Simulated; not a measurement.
# P2Pd2Sr, a composed functional: a self-consistent calculation at fixed positions

Program: an electronic-structure code (development build), plane waves with its own PAW datasets. The cell is a slab in vacuum. It was generated, and needn't be a real material.

## Input

Lengths are in Å, energies in eV and positions fractional. Keys for the starting density, mixing and convergence are left out.

```yaml
crystal:
  lattice:
    - [4.246528, 0.0, 0.0]
    - [-2.099929, -5.450429, 0.0]
    - [0.0, 0.0, 19.81747023]
  atoms:
    - { symbol: P, position: [0.63736, 0.396873, 0.50321764] }
    - { symbol: P, position: [0.526068, 0.991246, 0.55182176] }
    - { symbol: Pd, position: [0.277842, 0.626248, 0.47155524] }
    - { symbol: Pd, position: [0.903742, 0.800392, 0.57108552] }
    - { symbol: Sr, position: [0.067379, 0.042606, 0.42891448] }
kpoints:
  mp_grid: { grid: [5, 4, 1], shift: [0.5, 0.5, 0.0] }
magnetization:
  spin_polarized: false
scf:
  occupations: { method: fermi_dirac }
  lower_state_search: "off"
hamiltonian:
  pseudopotentials: { kind: paw }
  xc: { exchange: { b88: 0.76, rpbe: 0.24 }, correlation: pbesol }
efield:
  axis: 3
  dipole_correction: true
basis:
  ecutwfc: 420
```

## Result

- Free energy: -19080.3627 eV per cell, -3816.0725 eV per atom (its zero depends on the PAW datasets)
- Energy extrapolated to zero smearing: -19080.3017 eV per cell
- Valence electrons: 56
- k-points at the start of the run: 10
- Spin: not polarised

Electrons near each atom are the smooth valence density's integral over a sphere (radii in Å: P 1.39, Pd 1.40, Sr 1.40). The spheres may overlap, only waves up to 11 Å⁻¹ are summed, and the values aren't ionic charges.

| Atom | Electrons |
|---|---|
| P 1 | 4.41 |
| P 2 | 4.53 |
| Pd 3 | 17.26 |
| Pd 4 | 17.27 |
| Sr 5 | 8.05 |

Long-wave Fourier components of the smooth valence density, as its integral over the cell times exp(-iG·r), in electrons:

| h k l | d, Å | Re | Im |
|---|---|---|---|
| 0 0 1 | 19.817 | -51.9 | 2.06 |
| 0 0 2 | 9.909 | 41.0 | -3.30 |
| 0 0 3 | 6.606 | -26.1 | 3.09 |
| 0 1 0 | 5.450 | 1.64 | 22.0 |
| 0 1 1 | 5.255 | -5.55 | -18.2 |
| 0 1 -1 | 5.255 | 4.66 | -22.6 |
| 0 0 4 | 4.954 | 11.2 | -1.25 |
| 0 1 2 | 4.776 | 5.94 | 11.7 |
| 0 1 -2 | 4.776 | -11.4 | 20.1 |
| 0 1 3 | 4.204 | -2.85 | -3.87 |
| 0 1 -3 | 4.204 | 16.3 | -15.6 |
| 0 0 5 | 3.963 | 0.98 | -1.89 |
| 1 0 0 | 3.963 | 9.93 | -5.80 |
| 1 -1 0 | 3.951 | 6.37 | -0.10 |

This state isn't known to be the ground state.
